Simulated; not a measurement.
# Ni2F4, HSE06: a self-consistent calculation at fixed positions

Program: an electronic-structure code (development build), plane waves with its own PAW datasets. The cell is a known structure type with other elements put in, at an estimated volume. It was generated, and needn't be a real material.

## Input

Lengths are in Å, energies in eV and positions fractional. Keys for the starting density, mixing and convergence are left out.

```yaml
crystal:
  lattice:
    - [4.64726301, 0.0, 0.0]
    - [0.0, 4.64726301, 0.0]
    - [0.0, 0.0, 3.14720444]
  atoms:
    - { symbol: Ni, position: [0.0, 0.0, 0.0], spin: 2.0 }
    - { symbol: Ni, position: [0.5, 0.5, 0.5], spin: -2.0 }
    - { symbol: F, position: [0.306, 0.306, 0.0] }
    - { symbol: F, position: [0.194, 0.806, 0.5] }
    - { symbol: F, position: [0.694, 0.694, 0.0] }
    - { symbol: F, position: [0.806, 0.194, 0.5] }
kpoints:
  mp_grid: { grid: [2, 2, 2], shift: [0, 0, 0] }
magnetization:
  spin_polarized: true
scf:
  occupations: { method: gaussian, width: 0.0146 }
hamiltonian:
  pseudopotentials: { kind: paw }
  xc: hse06
basis:
  ecutwfc: 420
```

## Result

The hybrid ran on the mesh above. Its free energy and density were then corrected to a 4×4×6 mesh, by adding the change that a PBE run showed between the two meshes.

- Free energy: -14911.2078 eV per cell, -2485.2013 eV per atom (its zero depends on the PAW datasets)
- Valence electrons: 64
- k-points at the start of the run: 6
- Spin: collinear
- Total spin moment of the cell: about 0.0 μB

Electrons near each atom are the smooth valence density's integral over a sphere (radii in Å: Ni 1.38, F 0.96). The spheres may overlap, only waves up to 11 Å⁻¹ are summed, and the values aren't ionic charges. The spin moments are the program's own, from other spheres that don't overlap.

| Atom | Electrons | Spin moment, μB |
|---|---|---|
| Ni 1 | 17.43 | 1.76 |
| Ni 2 | 17.43 | -1.76 |
| F 3 | 6.78 | -0.03 |
| F 4 | 6.78 | 0.03 |
| F 5 | 6.78 | -0.03 |
| F 6 | 6.78 | 0.03 |

Long-wave Fourier components of the smooth valence density, as its integral over the cell times exp(-iG·r), in electrons:

| h k l | d, Å | Re | Im |
|---|---|---|---|
| 1 1 0 | 3.286 | 30.5 | 0.00 |
| 1 -1 0 | 3.286 | 30.5 | 0.00 |
| 0 1 1 | 2.606 | 18.1 | 0.00 |
| 0 1 -1 | 2.606 | 18.1 | 0.00 |
| 1 0 1 | 2.606 | 18.1 | 0.00 |
| 1 0 -1 | 2.606 | 18.1 | 0.00 |
| 0 2 0 | 2.324 | 9.34 | 0.00 |
| 2 0 0 | 2.324 | 9.34 | 0.00 |
| 1 1 1 | 2.273 | -16.0 | 0.00 |
| 1 1 -1 | 2.273 | -16.0 | 0.00 |
| 1 -1 1 | 2.273 | 16.0 | 0.00 |
| 1 -1 -1 | 2.273 | 16.0 | 0.00 |
| 1 2 0 | 2.078 | 10.1 | 0.00 |
| 1 -2 0 | 2.078 | -10.1 | 0.00 |

This state isn't known to be the ground state.
